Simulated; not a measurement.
# Lu4Si4Au4, PBE: a self-consistent calculation at fixed positions

Program: an electronic-structure code (development build), plane waves with its own PAW datasets. The cell is strained, with displaced atoms. It was generated, and needn't be a real material.

## Input

Lengths are in Å, energies in eV and positions fractional. Keys for the starting density, mixing and convergence are left out.

```yaml
crystal:
  lattice:
    - [6.375545, 3.682758, 0.002339]
    - [-2.127736, 3.687182, -0.000342]
    - [0.002247, 0.000635, 7.121162]
  atoms:
    - { symbol: Lu, position: [0.046069, 0.027328, 0.004971] }
    - { symbol: Lu, position: [0.495418, 0.46147, 0.99197] }
    - { symbol: Lu, position: [0.975098, 0.018348, 0.503965] }
    - { symbol: Lu, position: [0.512978, 0.515729, 0.48932] }
    - { symbol: Si, position: [0.15028, 0.480549, 0.293307] }
    - { symbol: Si, position: [0.676326, 0.983137, 0.307847] }
    - { symbol: Si, position: [0.17009, 0.50284, 0.685791] }
    - { symbol: Si, position: [0.646633, 0.005575, 0.715525] }
    - { symbol: Au, position: [0.36409, 0.976061, 0.213093] }
    - { symbol: Au, position: [0.832741, 0.509706, 0.270848] }
    - { symbol: Au, position: [0.345174, 0.014897, 0.772408] }
    - { symbol: Au, position: [0.816533, 0.527295, 0.778608] }
kpoints:
  mp_grid: { grid: [3, 4, 3], shift: [0.5, 0.5, 0.5] }
magnetization:
  spin_polarized: false
scf:
  occupations: { method: fermi_dirac }
  lower_state_search: "off"
hamiltonian:
  pseudopotentials: { kind: paw }
  xc: pbe
basis:
  ecutwfc: 420
```

## Result

- Free energy: -114077.0700 eV per cell, -9506.4225 eV per atom (its zero depends on the PAW datasets)
- Energy extrapolated to zero smearing: -114077.0294 eV per cell
- Valence electrons: 192
- k-points at the start of the run: 18
- Spin: not polarised

Electrons near each atom are the smooth valence density's integral over a sphere (radii in Å: Lu 1.40, Si 1.40, Au 1.40). The spheres may overlap, only waves up to 11 Å⁻¹ are summed, and the values aren't ionic charges.

| Atom | Electrons |
|---|---|
| Lu 1 | 22.88 |
| Lu 2 | 22.99 |
| Lu 3 | 23.09 |
| Lu 4 | 23.08 |
| Si 5 | 3.54 |
| Si 6 | 3.85 |
| Si 7 | 3.44 |
| Si 8 | 3.81 |
| Au 9 | 18.13 |
| Au 10 | 18.25 |
| Au 11 | 18.27 |
| Au 12 | 18.06 |

Long-wave Fourier components of the smooth valence density, as the integral over the cell of the density times exp(-iG·r), in electrons:

| h k l | d, Å | Re | Im |
|---|---|---|---|
| 1 0 0 | 7.363 | -6.64 | 1.78 |
| 0 0 1 | 7.121 | 3.24 | -0.36 |
| 1 0 1 | 5.120 | -3.63 | -16.2 |
| 1 0 -1 | 5.117 | -5.21 | -14.8 |
| 0 1 0 | 4.257 | 0.25 | -4.46 |
| 1 1 0 | 3.686 | 38.3 | -45.2 |
| 1 -1 0 | 3.685 | 45.3 | -41.1 |
| 2 0 0 | 3.681 | 46.1 | 35.4 |
| 0 1 -1 | 3.654 | 2.65 | -7.83 |
| 0 1 1 | 3.654 | 6.84 | -5.98 |
| 0 0 2 | 3.561 | 19.7 | 8.30 |
| 1 1 1 | 3.274 | -6.17 | -7.99 |
| 1 1 -1 | 3.273 | -2.58 | -4.90 |
| 1 -1 1 | 3.273 | 2.12 | -11.8 |

This state isn't known to be the ground state.
